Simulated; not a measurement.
# GeH4, r2SCAN: a self-consistent calculation at fixed positions

Program: an electronic-structure code (development build), plane waves with its own PAW datasets. The system is an isolated atom, molecule or cluster in a periodic box.

## Input

Lengths are in Å, energies in eV and positions fractional. Keys for the starting density, mixing and convergence are left out.

```yaml
crystal:
  lattice:
    - [11.372192, 0.0, 0.0]
    - [0.0, 11.330226, 0.0]
    - [0.0, 0.0, 11.448624]
  atoms:
    - { symbol: Ge, position: [0.484744868, 0.476909734, 0.514505157] }
    - { symbol: H, position: [0.405925912, 0.408497172, 0.59678407] }
    - { symbol: H, position: [0.516534442, 0.592570564, 0.572757175] }
    - { symbol: H, position: [0.594074088, 0.407429436, 0.487418298] }
    - { symbol: H, position: [0.415201486, 0.501691699, 0.40321593] }
kpoints:
  mp_grid: { grid: [1, 1, 1], shift: [0.0, 0.0, 0.0] }
magnetization:
  spin_polarized: false
scf:
  occupations: { method: methfessel_paxton, width: 0.0103 }
  lower_state_search: "off"
hamiltonian:
  pseudopotentials: { kind: paw }
  xc: r2scan
basis:
  ecutwfc: 500
```

## Result

- Free energy: -4366.1245 eV per cell, -873.2249 eV per atom (its zero depends on the PAW datasets)
- Energy extrapolated to zero smearing: -4366.1245 eV per cell
- Valence electrons: 18
- k-points at the start of the run: 1
- Spin: not polarised

Electrons near each atom are the smooth valence density's integral over a sphere (radii in Å: Ge 1.40, H 0.66). The spheres may overlap, only waves up to 11 Å⁻¹ are summed, and the values aren't ionic charges.

| Atom | Electrons |
|---|---|
| Ge 1 | 13.65 |
| H 2 | 0.70 |
| H 3 | 0.70 |
| H 4 | 0.71 |
| H 5 | 0.70 |

Long-wave Fourier components of the smooth valence density, as its integral over the cell times exp(-iG·r), in electrons:

| h k l | d, Å | Re | Im |
|---|---|---|---|
| 0 0 1 | 11.449 | -16.9 | 1.59 |
| 1 0 0 | 11.372 | -16.9 | -1.70 |
| 0 1 0 | 11.330 | -16.8 | -2.47 |
| 1 0 1 | 8.068 | 16.1 | -0.06 |
| 1 0 -1 | 8.068 | 15.8 | 2.99 |
| 0 1 1 | 8.053 | 16.0 | 0.97 |
| 0 1 -1 | 8.053 | 15.6 | 3.73 |
| 1 1 0 | 8.027 | 15.6 | 3.86 |
| 1 -1 0 | 8.027 | 16.1 | -0.56 |
| 1 1 1 | 6.572 | -15.0 | -2.45 |
| 1 1 -1 | 6.572 | -14.6 | -4.67 |
| 1 -1 1 | 6.572 | -15.1 | 2.25 |
| 1 -1 -1 | 6.572 | -15.2 | -0.90 |
| 0 0 2 | 5.724 | 14.2 | -2.82 |

This state isn't known to be the ground state.
